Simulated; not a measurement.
# BiO8Be2Ag, r2SCAN: a self-consistent calculation at fixed positions

Program: an electronic-structure code (development build), plane waves with its own PAW datasets. The cell is a known structure type with other elements put in, at an estimated volume, with no exact symmetry. It was generated, and needn't be a real material.

## Input

Lengths are in Å, energies in eV and positions fractional. Keys for the starting density, mixing and convergence are left out.

```yaml
crystal:
  lattice:
    - [-0.08651266, 5.09706121, -0.01063134]
    - [4.95650656, -0.08651266, 0.07333109]
    - [2.3494853, 2.51767108, -6.05561409]
  atoms:
    - { symbol: Bi, position: [0.50065, 0.474701, 0.022086] }
    - { symbol: O, position: [0.184425, 0.360802, 0.845781] }
    - { symbol: O, position: [0.654299, 0.046366, 0.138441] }
    - { symbol: O, position: [0.926958, 0.838037, 0.874597] }
    - { symbol: O, position: [0.187153, 0.799273, 0.166868] }
    - { symbol: Be, position: [0.011541, 0.014362, 0.001136] }
    - { symbol: O, position: [0.741372, 0.42604, 0.6454] }
    - { symbol: O, position: [0.59167, 0.394643, 0.335541] }
    - { symbol: O, position: [0.556803, 0.924819, 0.679493] }
    - { symbol: O, position: [0.084906, 0.221644, 0.315753] }
    - { symbol: Ag, position: [0.244096, 0.745011, 0.480882] }
    - { symbol: Be, position: [0.735109, 0.249103, 0.505039] }
kpoints:
  mp_grid: { grid: [4, 4, 3], shift: [0.0, 0.5, 0.5] }
magnetization:
  spin_polarized: false
scf:
  occupations: { method: gaussian, width: 0.0136 }
  lower_state_search: "off"
hamiltonian:
  pseudopotentials: { kind: paw }
  xc: r2scan
basis:
  ecutwfc: 500
```

## Result

- Free energy: -24732.3222 eV per cell, -2061.0268 eV per atom (its zero depends on the PAW datasets)
- Energy extrapolated to zero smearing: -24732.3207 eV per cell
- Valence electrons: 86
- k-points at the start of the run: 24
- Spin: not polarised

Electrons near each atom are the smooth valence density's integral over a sphere (radii in Å: Bi 1.40, O 0.95, Be 1.31, Ag 1.40). The spheres may overlap, only waves up to 11 Å⁻¹ are summed, and the values aren't ionic charges.

| Atom | Electrons |
|---|---|
| Bi 1 | 12.41 |
| O 2 | 5.43 |
| O 3 | 5.43 |
| O 4 | 5.46 |
| O 5 | 5.43 |
| Be 6 | 3.56 |
| O 7 | 5.47 |
| O 8 | 5.49 |
| O 9 | 5.39 |
| O 10 | 5.42 |
| Ag 11 | 17.59 |
| Be 12 | 4.38 |

Long-wave Fourier components of the smooth valence density, as its integral over the cell times exp(-iG·r), in electrons:

| h k l | d, Å | Re | Im |
|---|---|---|---|
| 0 0 1 | 6.085 | -2.09 | -4.63 |
| 1 0 1 | 4.705 | -10.1 | 11.3 |
| 1 0 0 | 4.694 | -8.51 | -10.3 |
| 0 1 0 | 4.634 | -7.31 | 8.24 |
| 0 1 1 | 4.542 | -5.04 | -10.8 |
| 1 -1 0 | 3.614 | -6.62 | -1.75 |
| 1 1 1 | 3.492 | -7.31 | -2.42 |
| 0 1 -1 | 3.183 | 1.20 | -6.74 |
| 1 0 2 | 3.179 | 4.14 | 1.29 |
| 1 0 -1 | 3.168 | 2.87 | 6.33 |
| 1 -1 1 | 3.139 | 19.6 | 4.12 |
| 0 1 2 | 3.095 | -4.54 | 8.02 |
| 1 -1 -1 | 3.076 | 24.2 | -0.57 |
| 1 1 0 | 3.052 | 21.3 | 4.19 |

This state isn't known to be the ground state.
